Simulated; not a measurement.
# HW7, revPBE: a self-consistent calculation at fixed positions

Program: an electronic-structure code (development build), plane waves with its own PAW datasets. The cell is a crystal's, with a point defect. It was generated, and needn't be a real material.

## Input

Lengths are in Å, energies in eV and positions fractional. Keys for the starting density, mixing and convergence are left out.

```yaml
crystal:
  lattice:
    - [-4.948383, 1.478154, 1.600912]
    - [3.312029, 0.113064, 3.128079]
    - [0.052502, 5.896496, 0.173626]
  atoms:
    - { symbol: H, position: [0.929766, 0.003986, 0.008161] }
    - { symbol: W, position: [0.038626, 0.003703, 0.478642] }
    - { symbol: W, position: [0.989468, 0.524339, 0.289956] }
    - { symbol: W, position: [0.514781, 0.748142, 0.374214] }
    - { symbol: W, position: [0.912316, 0.41962, 0.751664] }
    - { symbol: W, position: [0.424093, 0.231456, 0.174227] }
    - { symbol: W, position: [0.497745, 0.790543, 0.831421] }
    - { symbol: W, position: [0.468764, 0.21028, 0.718915] }
kpoints:
  mp_grid: { grid: [4, 5, 3], shift: [0.0, 0.0, 0.5] }
magnetization:
  spin_polarized: false
scf:
  occupations: { method: methfessel_paxton, width: 0.2179 }
  lower_state_search: "off"
hamiltonian:
  pseudopotentials: { kind: paw }
  xc: revpbe
basis:
  ecutwfc: 420
```

## Result

- Free energy: -72760.8574 eV per cell, -9095.1072 eV per atom (its zero depends on the PAW datasets)
- Energy extrapolated to zero smearing: -72760.8582 eV per cell
- Valence electrons: 99
- k-points at the start of the run: 31
- Spin: not polarised

Electrons near each atom are the smooth valence density's integral over a sphere (radii in Å: H 0.66, W 1.40). The spheres may overlap, only waves up to 11 Å⁻¹ are summed, and the values aren't ionic charges.

| Atom | Electrons |
|---|---|
| H 1 | 0.50 |
| W 2 | 13.43 |
| W 3 | 12.65 |
| W 4 | 12.56 |
| W 5 | 13.00 |
| W 6 | 13.26 |
| W 7 | 13.28 |
| W 8 | 13.65 |

Long-wave Fourier components of the smooth valence density, as its integral over the cell times exp(-iG·r), in electrons:

| h k l | d, Å | Re | Im |
|---|---|---|---|
| 0 0 1 | 5.553 | -12.7 | 1.67 |
| 1 0 0 | 4.537 | -10.2 | -2.00 |
| 1 0 1 | 4.285 | -17.9 | -5.82 |
| 1 -1 0 | 4.161 | -7.78 | -4.24 |
| 0 1 0 | 3.971 | -1.61 | -3.41 |
| 0 1 1 | 3.599 | 0.29 | -1.83 |
| 1 -1 1 | 3.486 | -7.49 | -8.90 |
| 1 -1 -1 | 3.193 | -3.97 | 5.79 |
| 1 0 -1 | 3.049 | -3.67 | 4.65 |
| 0 1 -1 | 2.955 | -7.80 | -6.00 |
| 1 0 2 | 2.826 | 5.46 | -2.19 |
| 0 0 2 | 2.776 | -19.3 | 9.55 |
| 2 -1 1 | 2.606 | -3.89 | 11.2 |
| 2 -1 0 | 2.588 | -9.74 | -9.08 |

This state isn't known to be the ground state.
